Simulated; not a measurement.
# Ce2Pb2Si4, r2SCAN: a self-consistent calculation at fixed positions

Program: an electronic-structure code (development build), plane waves with its own PAW datasets. The cell is a known structure type with other elements put in, at an estimated volume. It was generated, and needn't be a real material.

## Input

Lengths are in Å, energies in eV and positions fractional. Keys for the starting density, mixing and convergence are left out.

```yaml
crystal:
  lattice:
    - [4.609646, 0.0, 0.0]
    - [2.304823, -8.986015, 0.0]
    - [0.0, 0.0, -4.555896]
  atoms:
    - { symbol: Ce, position: [0.107, 0.786, 0.75] }
    - { symbol: Ce, position: [0.893, 0.214, 0.25] }
    - { symbol: Pb, position: [0.316, 0.368, 0.75] }
    - { symbol: Pb, position: [0.684, 0.632, 0.25] }
    - { symbol: Si, position: [0.749, 0.502, 0.75] }
    - { symbol: Si, position: [0.251, 0.498, 0.25] }
    - { symbol: Si, position: [0.457, 0.086, 0.75] }
    - { symbol: Si, position: [0.543, 0.914, 0.25] }
kpoints:
  mp_grid: { grid: [4, 2, 4], shift: [0.5, 0.5, 0.5] }
magnetization:
  spin_polarized: false
scf:
  occupations: { method: fermi_dirac }
  lower_state_search: standard
hamiltonian:
  pseudopotentials: { kind: paw }
  xc: r2scan
basis:
  ecutwfc: 500
```

## Result

- Free energy: -39574.3958 eV per cell, -4946.7995 eV per atom (its zero depends on the PAW datasets)
- Energy extrapolated to zero smearing: -39574.1417 eV per cell
- Valence electrons: 68
- k-points at the start of the run: 8
- Spin: not polarised

Electrons near each atom are the smooth valence density's integral over a sphere (radii in Å: Ce 1.40, Pb 1.40, Si 1.40). The spheres may overlap, only waves up to 11 Å⁻¹ are summed, and the values aren't ionic charges.

| Atom | Electrons |
|---|---|
| Ce 1 | 9.23 |
| Ce 2 | 9.23 |
| Pb 3 | 12.47 |
| Pb 4 | 12.47 |
| Si 5 | 3.53 |
| Si 6 | 3.53 |
| Si 7 | 3.16 |
| Si 8 | 3.16 |

Long-wave Fourier components of the smooth valence density, as its integral over the cell times exp(-iG·r), in electrons:

| h k l | d, Å | Re | Im |
|---|---|---|---|
| 0 1 0 | 8.986 | -13.6 | 0.00 |
| 0 2 0 | 4.493 | -8.42 | 0.00 |
| 1 0 0 | 4.465 | -1.10 | 0.00 |
| 1 1 0 | 4.465 | -1.11 | 0.00 |
| 0 1 1 | 4.064 | 3.14 | 0.00 |
| 0 1 -1 | 4.064 | -3.14 | 0.00 |
| 1 2 0 | 3.653 | 9.53 | 0.00 |
| 1 -1 0 | 3.653 | 9.55 | 0.00 |
| 0 2 1 | 3.199 | -17.9 | 0.00 |
| 0 2 -1 | 3.199 | 17.9 | 0.00 |
| 1 0 1 | 3.189 | 18.9 | 0.00 |
| 1 0 -1 | 3.189 | -18.9 | 0.00 |
| 1 1 1 | 3.189 | -18.9 | 0.00 |
| 1 1 -1 | 3.189 | 18.9 | 0.00 |

This state isn't known to be the ground state.
